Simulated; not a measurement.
# Pd3Pb3Y3, a composed functional: a self-consistent calculation at fixed positions

Program: an electronic-structure code (development build), plane waves with its own PAW datasets. The cell is a known structure type with other elements put in, then strained and with its atoms displaced. It was generated, and needn't be a real material.

## Input

Lengths are in Å, energies in eV and positions fractional. Keys for the starting density, mixing and convergence are left out.

```yaml
crystal:
  lattice:
    - [7.695443, -0.01945, -0.013317]
    - [-3.864566, 6.6763, 0.012515]
    - [-0.006731, 0.003418, 3.880555]
  atoms:
    - { symbol: Pd, position: [0.943304, 0.97031, 0.538579] }
    - { symbol: Pb, position: [0.239152, 0.960822, 0.047388] }
    - { symbol: Pb, position: [0.74801, 0.777375, 0.99018] }
    - { symbol: Pb, position: [0.970474, 0.216727, 0.063783] }
    - { symbol: Pd, position: [0.40069, 0.679115, 0.024266] }
    - { symbol: Pd, position: [0.60894, 0.342223, 0.025805] }
    - { symbol: "Y", position: [0.588943, 0.983331, 0.516151] }
    - { symbol: "Y", position: [0.405648, 0.426439, 0.523628] }
    - { symbol: "Y", position: [0.990357, 0.58672, 0.579345] }
kpoints:
  mp_grid: { grid: [3, 3, 5], shift: [0.0, 0.5, 0.0] }
magnetization:
  spin_polarized: false
scf:
  occupations: { method: fermi_dirac, width: 0.0761 }
  lower_state_search: "off"
hamiltonian:
  pseudopotentials: { kind: paw }
  xc: { exchange: { rpw86: 0.31, slater: 0.69 }, correlation: lyp }
basis:
  ecutwfc: 420
```

## Result

- Free energy: -66776.6119 eV per cell, -7419.6235 eV per atom (its zero depends on the PAW datasets)
- Energy extrapolated to zero smearing: -66776.5617 eV per cell
- Valence electrons: 129
- k-points at the start of the run: 23
- Spin: not polarised

Electrons near each atom are the smooth valence density's integral over a sphere (radii in Å: Pd 1.40, Pb 1.40, Y 1.40). The spheres may overlap, only waves up to 11 Å⁻¹ are summed, and the values aren't ionic charges.

| Atom | Electrons |
|---|---|
| Pd 1 | 17.85 |
| Pb 2 | 12.19 |
| Pb 3 | 12.69 |
| Pb 4 | 12.29 |
| Pd 5 | 17.62 |
| Pd 6 | 17.31 |
| Y 7 | 9.02 |
| Y 8 | 8.98 |
| Y 9 | 8.82 |

Long-wave Fourier components of the smooth valence density, as its integral over the cell times exp(-iG·r), in electrons:

| h k l | d, Å | Re | Im |
|---|---|---|---|
| 1 -1 0 | 6.679 | 15.9 | 6.62 |
| 0 1 0 | 6.667 | 9.46 | 8.75 |
| 1 0 0 | 6.650 | -4.36 | 9.05 |
| 0 0 1 | 3.881 | 21.6 | -1.94 |
| 1 -2 0 | 3.857 | 21.0 | 0.26 |
| 2 -1 0 | 3.848 | 10.8 | 11.5 |
| 1 1 0 | 3.840 | 25.5 | 0.49 |
| 1 -1 -1 | 3.361 | -6.80 | -4.80 |
| 0 1 1 | 3.356 | -14.6 | -0.18 |
| 1 0 -1 | 3.355 | -15.4 | -6.30 |
| 0 1 -1 | 3.351 | -5.03 | 1.05 |
| 1 -1 1 | 3.350 | -4.35 | 0.20 |
| 1 0 1 | 3.349 | -21.9 | 2.11 |
| 2 -2 0 | 3.340 | -11.7 | 9.95 |

This state isn't known to be the ground state.
